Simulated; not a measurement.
# SeY, r2SCAN: a self-consistent calculation at fixed positions

Program: an electronic-structure code (development build), plane waves with its own PAW datasets. The cell matches entry 1527462 of the Crystallography Open Database, at 0.977 times its volume per atom.

## Input

Lengths are in Å, energies in eV and positions fractional. Keys for the starting density, mixing and convergence are left out.

```yaml
crystal:
  lattice:
    - [0.0, 2.852477, 2.852477]
    - [2.852477, 0.0, 2.852477]
    - [2.852477, 2.852477, 0.0]
  atoms:
    - { symbol: Se, position: [0.5, 0.5, 0.5] }
    - { symbol: "Y", position: [0.0, 0.0, 0.0] }
kpoints:
  mp_grid: { grid: [6, 6, 6], shift: [0.0, 0.0, 0.0] }
magnetization:
  spin_polarized: false
scf:
  occupations: { method: fermi_dirac }
  lower_state_search: "off"
hamiltonian:
  pseudopotentials: { kind: paw }
  xc: r2scan
basis:
  ecutwfc: 500
```

## Result

- Free energy: -9341.9098 eV per cell, -4670.9549 eV per atom (its zero depends on the PAW datasets)
- Energy extrapolated to zero smearing: -9341.8999 eV per cell
- Valence electrons: 27
- k-points at the start of the run: 16
- Spin: not polarised

Electrons near each atom are the smooth valence density's integral over a sphere (radii in Å: Se 1.40, Y 1.40). The spheres may overlap, only waves up to 11 Å⁻¹ are summed, and the values aren't ionic charges.

| Atom | Electrons |
|---|---|
| Se 1 | 15.31 |
| Y 2 | 8.85 |

Long-wave Fourier components of the smooth valence density, as its integral over the cell times exp(-iG·r), in electrons:

| h k l | d, Å | Re | Im |
|---|---|---|---|
| 0 0 1 | 3.294 | -5.80 | 0.00 |
| 0 1 0 | 3.294 | -5.80 | 0.00 |
| 1 0 0 | 3.294 | -5.80 | 0.00 |
| 1 1 1 | 3.294 | -5.80 | 0.00 |
| 0 1 1 | 2.853 | 15.5 | 0.00 |
| 1 0 1 | 2.853 | 15.5 | 0.00 |
| 1 1 0 | 2.853 | 15.5 | 0.00 |
| 0 1 -1 | 2.017 | 10.7 | 0.00 |
| 1 0 -1 | 2.017 | 10.7 | 0.00 |
| 1 1 2 | 2.017 | 10.7 | 0.00 |
| 1 -1 0 | 2.017 | 10.7 | 0.00 |
| 1 2 1 | 2.017 | 10.7 | 0.00 |
| 2 1 1 | 2.017 | 10.7 | 0.00 |
| 0 1 2 | 1.720 | -4.57 | 0.00 |

This state isn't known to be the ground state.
